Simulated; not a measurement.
# BrB2, r2SCAN: a self-consistent calculation at fixed positions

Program: an electronic-structure code (development build), plane waves with its own PAW datasets. The cell is a known structure type with other elements put in, at an estimated volume. It was generated, and needn't be a real material.

## Input

Lengths are in Å, energies in eV and positions fractional. Keys for the starting density, mixing and convergence are left out.

```yaml
crystal:
  lattice:
    - [1.68773, 2.923233, 0.0]
    - [-1.68773, 2.923233, 0.0]
    - [0.0, 0.0, 4.139715]
  atoms:
    - { symbol: Br, position: [0.0, 0.0, 0.0] }
    - { symbol: B, position: [0.3333, 0.3334, 0.5] }
    - { symbol: B, position: [0.6666, 0.6667, 0.5] }
kpoints:
  mp_grid: { grid: [6, 6, 4], shift: [0.0, 0.0, 0.0] }
magnetization:
  spin_polarized: false
scf:
  occupations: { method: cold, width: 0.027 }
  lower_state_search: "off"
hamiltonian:
  pseudopotentials: { kind: paw }
  xc: r2scan
basis:
  ecutwfc: 500
```

## Result

- Free energy: -3102.2239 eV per cell, -1034.0746 eV per atom (its zero depends on the PAW datasets)
- Energy extrapolated to zero smearing: -3102.2239 eV per cell
- Valence electrons: 13
- k-points at the start of the run: 39
- Spin: not polarised

Electrons near each atom are the smooth valence density's integral over a sphere (radii in Å: Br 1.40, B 1.15). The spheres may overlap, only waves up to 11 Å⁻¹ are summed, and the values aren't ionic charges.

| Atom | Electrons |
|---|---|
| Br 1 | 6.05 |
| B 2 | 2.51 |
| B 3 | 2.51 |

Long-wave Fourier components of the smooth valence density, as its integral over the cell times exp(-iG·r), in electrons:

| h k l | d, Å | Re | Im |
|---|---|---|---|
| 0 0 1 | 4.140 | 0.50 | 0.00 |
| 0 1 0 | 2.923 | 1.53 | 0.00 |
| 1 0 0 | 2.923 | 1.53 | 0.00 |
| 1 1 0 | 2.923 | 1.54 | 0.00 |
| 0 1 1 | 2.388 | 2.41 | 0.00 |
| 0 1 -1 | 2.388 | 2.41 | 0.00 |
| 1 0 1 | 2.388 | 2.41 | 0.00 |
| 1 0 -1 | 2.388 | 2.41 | 0.00 |
| 1 1 1 | 2.388 | 2.41 | 0.00 |
| 1 1 -1 | 2.388 | 2.41 | 0.00 |
| 0 0 2 | 2.070 | 2.36 | 0.00 |
| 0 1 2 | 1.689 | -0.12 | 0.00 |
| 0 1 -2 | 1.689 | -0.12 | 0.00 |
| 1 0 2 | 1.689 | -0.12 | 0.00 |

This state isn't known to be the ground state.
